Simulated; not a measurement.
# Ir2BaHg9, r2SCAN: a self-consistent calculation at fixed positions

Program: an electronic-structure code (development build), plane waves with its own PAW datasets. The cell is a known structure type with other elements put in, then strained and with its atoms displaced. It was generated, and needn't be a real material.

## Input

Lengths are in Å, energies in eV and positions fractional. Keys for the starting density, mixing and convergence are left out.

```yaml
crystal:
  lattice:
    - [4.555149, 7.873571, 0.006264]
    - [-4.546702, 7.868694, 0.004866]
    - [0.000674, 0.003098, 4.393242]
  atoms:
    - { symbol: Ir, position: [0.702243, 0.649353, 0.007479] }
    - { symbol: Ir, position: [0.353171, 0.335435, 0.922602] }
    - { symbol: Ba, position: [0.978231, 0.995128, 0.001707] }
    - { symbol: Hg, position: [0.404754, 0.788617, 0.455308] }
    - { symbol: Hg, position: [0.190875, 0.208803, 0.493448] }
    - { symbol: Hg, position: [0.756574, 0.436916, 0.496723] }
    - { symbol: Hg, position: [0.56826, 0.2135, 0.511312] }
    - { symbol: Hg, position: [0.800572, 0.773673, 0.472404] }
    - { symbol: Hg, position: [0.226908, 0.559414, 0.561302] }
    - { symbol: Hg, position: [0.98406, 0.508001, 0.964396] }
    - { symbol: Hg, position: [0.497229, 0.541886, 0.981356] }
    - { symbol: Hg, position: [0.495988, 0.995313, 0.052148] }
kpoints:
  mp_grid: { grid: [3, 3, 4], shift: [0.0, 0.0, 0.5] }
magnetization:
  spin_polarized: false
scf:
  occupations: { method: methfessel_paxton, width: 0.0837 }
  lower_state_search: "off"
hamiltonian:
  pseudopotentials: { kind: paw }
  xc: r2scan
basis:
  ecutwfc: 500
```

## Result

- Free energy: -154309.0293 eV per cell, -12859.0858 eV per atom (its zero depends on the PAW datasets)
- Energy extrapolated to zero smearing: -154309.0293 eV per cell
- Valence electrons: 224
- k-points at the start of the run: 18
- Spin: not polarised

Electrons near each atom are the smooth valence density's integral over a sphere (radii in Å: Ir 1.40, Ba 1.40, Hg 1.40). The spheres may overlap, only waves up to 11 Å⁻¹ are summed, and the values aren't ionic charges.

| Atom | Electrons |
|---|---|
| Ir 1 | 16.35 |
| Ir 2 | 16.08 |
| Ba 3 | 7.27 |
| Hg 4 | 18.57 |
| Hg 5 | 18.52 |
| Hg 6 | 18.62 |
| Hg 7 | 18.68 |
| Hg 8 | 18.63 |
| Hg 9 | 18.76 |
| Hg 10 | 18.96 |
| Hg 11 | 18.76 |
| Hg 12 | 18.62 |

Long-wave Fourier components of the smooth valence density, as its integral over the cell times exp(-iG·r), in electrons:

| h k l | d, Å | Re | Im |
|---|---|---|---|
| 1 0 0 | 7.883 | -40.8 | 2.44 |
| 0 1 0 | 7.876 | -45.2 | 5.65 |
| 1 1 0 | 7.871 | -37.0 | -4.24 |
| 1 -1 0 | 4.551 | 10.4 | -6.66 |
| 2 1 0 | 4.548 | -0.68 | -6.51 |
| 1 2 0 | 4.544 | 8.46 | 3.29 |
| 0 0 1 | 4.393 | -16.4 | 4.73 |
| 2 0 0 | 3.942 | -1.52 | 8.84 |
| 0 2 0 | 3.938 | 5.44 | -10.9 |
| 2 2 0 | 3.936 | -1.45 | -3.99 |
| 1 0 1 | 3.839 | 2.46 | 10.3 |
| 1 1 1 | 3.838 | -27.2 | 1.47 |
| 0 1 1 | 3.837 | 0.76 | -11.7 |
| 0 1 -1 | 3.836 | -18.6 | 25.4 |

This state isn't known to be the ground state.
